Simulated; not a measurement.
# BiAgRb2Br6, PBE: a self-consistent calculation at fixed positions

Program: an electronic-structure code (development build), plane waves with its own PAW datasets. The cell is a known structure type with other elements put in, at an estimated volume. It was generated, and needn't be a real material.

## Input

Lengths are in Å, energies in eV and positions fractional. Keys for the starting density, mixing and convergence are left out.

```yaml
crystal:
  lattice:
    - [0.0, 5.652946, 5.652946]
    - [5.652946, 0.0, 5.652946]
    - [5.652946, 5.652946, 0.0]
  atoms:
    - { symbol: Bi, position: [0.0, 0.0, 0.0] }
    - { symbol: Ag, position: [0.5, 0.5, 0.5] }
    - { symbol: Rb, position: [0.75, 0.75, 0.75] }
    - { symbol: Rb, position: [0.25, 0.25, 0.25] }
    - { symbol: Br, position: [0.7522, 0.7522, 0.2478] }
    - { symbol: Br, position: [0.2478, 0.2478, 0.7522] }
    - { symbol: Br, position: [0.2478, 0.7522, 0.7522] }
    - { symbol: Br, position: [0.7522, 0.2478, 0.2478] }
    - { symbol: Br, position: [0.7522, 0.2478, 0.7522] }
    - { symbol: Br, position: [0.2478, 0.7522, 0.2478] }
kpoints:
  mp_grid: { grid: [3, 3, 3], shift: [0.0, 0.0, 0.0] }
magnetization:
  spin_polarized: false
scf:
  occupations: { method: fermi_dirac }
  lower_state_search: "off"
hamiltonian:
  pseudopotentials: { kind: paw }
  xc: pbe
basis:
  ecutwfc: 420
```

## Result

- Free energy: -43231.7247 eV per cell, -4323.1725 eV per atom (its zero depends on the PAW datasets)
- Energy extrapolated to zero smearing: -43231.7247 eV per cell
- Valence electrons: 94
- k-points at the start of the run: 4
- Spin: not polarised

Electrons near each atom are the smooth valence density's integral over a sphere (radii in Å: Bi 1.40, Ag 1.40, Rb 1.40, Br 1.40). The spheres may overlap, only waves up to 11 Å⁻¹ are summed, and the values aren't ionic charges.

| Atom | Electrons |
|---|---|
| Bi 1 | 12.65 |
| Ag 2 | 17.86 |
| Rb 3 | 7.41 |
| Rb 4 | 7.41 |
| Br 5 | 6.08 |
| Br 6 | 6.08 |
| Br 7 | 6.08 |
| Br 8 | 6.08 |
| Br 9 | 6.08 |
| Br 10 | 6.08 |

Long-wave Fourier components of the smooth valence density, as its integral over the cell times exp(-iG·r), in electrons:

| h k l | d, Å | Re | Im |
|---|---|---|---|
| 0 0 1 | 6.527 | -4.10 | 0.00 |
| 0 1 0 | 6.527 | -4.10 | 0.00 |
| 1 0 0 | 6.527 | -4.10 | 0.00 |
| 1 1 1 | 6.527 | -4.10 | 0.00 |
| 0 1 1 | 5.653 | 26.0 | 0.00 |
| 1 0 1 | 5.653 | 26.0 | 0.00 |
| 1 1 0 | 5.653 | 26.0 | 0.00 |
| 0 1 -1 | 3.997 | 27.2 | 0.00 |
| 1 0 -1 | 3.997 | 27.2 | 0.00 |
| 1 1 2 | 3.997 | 27.2 | 0.00 |
| 1 -1 0 | 3.997 | 27.2 | 0.00 |
| 1 2 1 | 3.997 | 27.2 | 0.00 |
| 2 1 1 | 3.997 | 27.2 | 0.00 |
| 0 1 2 | 3.409 | -5.01 | 0.00 |

This state isn't known to be the ground state.
